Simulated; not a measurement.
# Sr2GaTaO6, a composed functional: a self-consistent calculation at fixed positions

Program: an electronic-structure code (development build), plane waves with its own PAW datasets. The cell is strained, with displaced atoms. It was generated, and needn't be a real material.

## Input

Lengths are in Å, energies in eV and positions fractional. Keys for the starting density, mixing and convergence are left out.

```yaml
crystal:
  lattice:
    - [-0.029374, 5.555855, -0.012582]
    - [5.593005, -0.029374, -0.023839]
    - [2.798694, 2.772149, -4.004841]
  atoms:
    - { symbol: Sr, position: [0.740224, 0.227624, 0.528358] }
    - { symbol: Sr, position: [0.270322, 0.779795, 0.482934] }
    - { symbol: Ga, position: [0.017375, 0.034281, 0.956032] }
    - { symbol: Ta, position: [0.499912, 0.455118, 0.011996] }
    - { symbol: O, position: [0.263766, 0.271754, 0.479409] }
    - { symbol: O, position: [0.782565, 0.759986, 0.459075] }
    - { symbol: O, position: [0.233567, 0.229806, 0.00811] }
    - { symbol: O, position: [0.231003, 0.755038, 0.010129] }
    - { symbol: O, position: [0.766026, 0.764515, 0.967796] }
    - { symbol: O, position: [0.727963, 0.207692, 0.027686] }
kpoints:
  mp_grid: { grid: [4, 4, 5], shift: [0.5, 0.5, 0.5] }
magnetization:
  spin_polarized: false
scf:
  occupations: { method: fermi_dirac }
  lower_state_search: "off"
hamiltonian:
  pseudopotentials: { kind: paw }
  xc:
    exchange: { pbe: { weight: 1.0, kappa: 0.879, mu: 0.188 } }
    correlation: { pbe: { weight: 1.0, beta: 0.0452 } }
basis:
  ecutwfc: 420
```

## Result

- Free energy: -24156.5664 eV per cell, -2415.6566 eV per atom (its zero depends on the PAW datasets)
- Energy extrapolated to zero smearing: -24156.5664 eV per cell
- Valence electrons: 82
- k-points at the start of the run: 40
- Spin: not polarised

Electrons near each atom are the smooth valence density's integral over a sphere (radii in Å: Sr 1.40, Ga 1.40, Ta 1.40, O 0.95). The spheres may overlap, only waves up to 11 Å⁻¹ are summed, and the values aren't ionic charges.

| Atom | Electrons |
|---|---|
| Sr 1 | 8.07 |
| Sr 2 | 8.07 |
| Ga 3 | 13.44 |
| Ta 4 | 11.89 |
| O 5 | 5.82 |
| O 6 | 5.67 |
| O 7 | 5.81 |
| O 8 | 5.68 |
| O 9 | 5.71 |
| O 10 | 5.85 |

Long-wave Fourier components of the smooth valence density, as its integral over the cell times exp(-iG·r), in electrons:

| h k l | d, Å | Re | Im |
|---|---|---|---|
| 0 1 1 | 4.597 | 3.30 | -1.03 |
| 1 0 1 | 4.568 | 1.01 | 2.32 |
| 0 1 0 | 4.560 | 6.24 | -4.30 |
| 1 0 0 | 4.548 | 1.82 | -1.18 |
| 0 0 1 | 3.986 | 16.4 | 0.14 |
| 1 -1 0 | 3.962 | 16.3 | -1.92 |
| 1 1 1 | 3.921 | 16.4 | 2.14 |
| 1 -1 -1 | 2.814 | 14.6 | -2.39 |
| 1 1 2 | 2.808 | 14.4 | -0.96 |
| 1 -1 1 | 2.806 | 13.5 | 0.92 |
| 0 2 1 | 2.796 | 13.7 | -1.20 |
| 1 1 0 | 2.783 | 13.4 | 2.44 |
| 2 0 1 | 2.778 | 14.3 | -3.52 |
| 0 1 2 | 2.408 | -0.09 | 1.44 |

This state isn't known to be the ground state.
